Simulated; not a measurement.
# Mg7Ca3, PBE: a self-consistent calculation at fixed positions

Program: an electronic-structure code (development build), plane waves with its own PAW datasets. The system is an isolated atom, molecule or cluster in a periodic box.

## Input

Lengths are in Å, energies in eV and positions fractional. Keys for the starting density, mixing and convergence are left out.

```yaml
crystal:
  lattice:
    - [14.024601, 0.0, 0.0]
    - [0.0, 13.348577, 0.0]
    - [0.0, 0.0, 12.562509]
  atoms:
    - { symbol: Mg, position: [0.498438508, 0.533581228, 0.533315105] }
    - { symbol: Mg, position: [0.367707696, 0.695436498, 0.624212057] }
    - { symbol: Mg, position: [0.28988272, 0.532871718, 0.50071465] }
    - { symbol: Mg, position: [0.587909702, 0.379546935, 0.676379178] }
    - { symbol: Mg, position: [0.71011728, 0.540197796, 0.577314594] }
    - { symbol: Mg, position: [0.408262607, 0.692545878, 0.397394049] }
    - { symbol: Mg, position: [0.424892585, 0.472847162, 0.323620822] }
    - { symbol: Ca, position: [0.626932566, 0.359799647, 0.402011484] }
    - { symbol: Ca, position: [0.39348767, 0.304563502, 0.530633775] }
    - { symbol: Ca, position: [0.631911184, 0.614132312, 0.32763129] }
kpoints:
  mp_grid: { grid: [1, 1, 1], shift: [0.0, 0.0, 0.0] }
magnetization:
  spin_polarized: false
scf:
  occupations: { method: fermi_dirac, width: 0.0263 }
  lower_state_search: "off"
hamiltonian:
  pseudopotentials: { kind: paw }
  xc: pbe
basis:
  ecutwfc: 420
```

## Result

- Free energy: -18908.0867 eV per cell, -1890.8087 eV per atom (its zero depends on the PAW datasets)
- Energy extrapolated to zero smearing: -18908.0858 eV per cell
- Valence electrons: 100
- k-points at the start of the run: 1
- Spin: not polarised

Electrons near each atom are the smooth valence density's integral over a sphere (radii in Å: Mg 1.40, Ca 1.40). The spheres may overlap, only waves up to 11 Å⁻¹ are summed, and the values aren't ionic charges.

| Atom | Electrons |
|---|---|
| Mg 1 | 8.90 |
| Mg 2 | 8.78 |
| Mg 3 | 8.84 |
| Mg 4 | 8.77 |
| Mg 5 | 8.77 |
| Mg 6 | 8.82 |
| Mg 7 | 8.83 |
| Ca 8 | 8.35 |
| Ca 9 | 8.31 |
| Ca 10 | 8.31 |

Long-wave Fourier components of the smooth valence density, as its integral over the cell times exp(-iG·r), in electrons:

| h k l | d, Å | Re | Im |
|---|---|---|---|
| 1 0 0 | 14.025 | -67.3 | -4.07 |
| 0 1 0 | 13.349 | -68.6 | 6.42 |
| 0 0 1 | 12.562 | -72.6 | -4.38 |
| 1 1 0 | 9.669 | 53.6 | -4.25 |
| 1 -1 0 | 9.669 | 35.6 | -0.34 |
| 1 0 1 | 9.357 | 47.2 | 12.3 |
| 1 0 -1 | 9.357 | 47.4 | 1.66 |
| 0 1 1 | 9.148 | 54.3 | 0.01 |
| 0 1 -1 | 9.148 | 45.0 | -9.11 |
| 1 1 1 | 7.662 | -38.7 | -0.21 |
| 1 1 -1 | 7.662 | -35.3 | 1.58 |
| 1 -1 1 | 7.662 | -16.0 | -11.7 |
| 1 -1 -1 | 7.662 | -32.7 | 7.27 |
| 2 0 0 | 7.012 | 7.07 | 8.06 |

This state isn't known to be the ground state.
